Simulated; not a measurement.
# O6HfReSr2, a composed functional: a self-consistent calculation at fixed positions

Program: an electronic-structure code (development build), plane waves with its own PAW datasets. The cell is a known structure type with other elements put in, at an estimated volume. It was generated, and needn't be a real material.

## Input

Lengths are in Å, energies in eV and positions fractional. Keys for the starting density, mixing and convergence are left out.

```yaml
crystal:
  lattice:
    - [0.0, 5.678318, 0.0]
    - [5.678318, 0.0, 0.0]
    - [2.839159, 2.839159, -4.058143]
  atoms:
    - { symbol: O, position: [0.2282, 0.2897, 0.0] }
    - { symbol: O, position: [0.2897, 0.7718, 0.0] }
    - { symbol: O, position: [0.7718, 0.7103, 0.0] }
    - { symbol: O, position: [0.7103, 0.2282, 0.0] }
    - { symbol: Hf, position: [0.0, 0.0, 0.0] }
    - { symbol: Re, position: [0.5, 0.5, 0.0] }
    - { symbol: Sr, position: [0.75, 0.25, 0.5] }
    - { symbol: Sr, position: [0.25, 0.75, 0.5] }
    - { symbol: O, position: [0.2575, 0.2575, 0.485] }
    - { symbol: O, position: [0.7425, 0.7425, 0.515] }
kpoints:
  mp_grid: { grid: [2, 2, 3], shift: [0, 0, 0] }
magnetization:
  spin_polarized: false
scf:
  occupations: { method: fermi_dirac, width: 0.0131 }
hamiltonian:
  pseudopotentials: { kind: paw }
  xc:
    exchange: pbe
    correlation: pbe
    exx: [{ coeff: 0.307, omega: 0.616 }, { coeff: 0.051 }]
basis:
  ecutwfc: 420
```

## Result

The hybrid ran on the mesh above. Its free energy and density were then corrected to a 4×4×5 mesh, by adding the change that a PBE run showed between the two meshes.

- Free energy: -37098.0853 eV per cell, -3709.8085 eV per atom (its zero depends on the PAW datasets)
- Valence electrons: 97
- k-points at the start of the run: 8
- Spin: not polarised

Electrons near each atom are the smooth valence density's integral over a sphere (radii in Å: O 0.95, Hf 1.40, Re 1.40, Sr 1.40). The spheres may overlap, only waves up to 11 Å⁻¹ are summed, and the values aren't ionic charges.

| Atom | Electrons |
|---|---|
| O 1 | 5.81 |
| O 2 | 5.81 |
| O 3 | 5.81 |
| O 4 | 5.81 |
| Hf 5 | 24.42 |
| Re 6 | 14.52 |
| Sr 7 | 8.02 |
| Sr 8 | 8.02 |
| O 9 | 5.79 |
| O 10 | 5.79 |

Long-wave Fourier components of the smooth valence density, as its integral over the cell times exp(-iG·r), in electrons:

| h k l | d, Å | Re | Im |
|---|---|---|---|
| 0 1 0 | 4.653 | 8.46 | 0.00 |
| 0 1 1 | 4.653 | 8.44 | 0.00 |
| 1 0 0 | 4.653 | 8.45 | 0.00 |
| 1 0 1 | 4.653 | 8.45 | 0.00 |
| 0 0 1 | 4.058 | 28.7 | 0.00 |
| 1 1 1 | 4.015 | 28.0 | 0.00 |
| 1 -1 0 | 4.015 | 27.9 | 0.00 |
| 1 1 0 | 2.854 | 23.7 | 0.00 |
| 1 1 2 | 2.854 | 23.8 | 0.00 |
| 1 -1 1 | 2.854 | 23.8 | 0.00 |
| 1 -1 -1 | 2.854 | 23.8 | 0.00 |
| 0 2 1 | 2.839 | 25.6 | 0.00 |
| 2 0 1 | 2.839 | 25.6 | 0.00 |
| 0 1 2 | 2.442 | 8.82 | 0.00 |

This state isn't known to be the ground state.
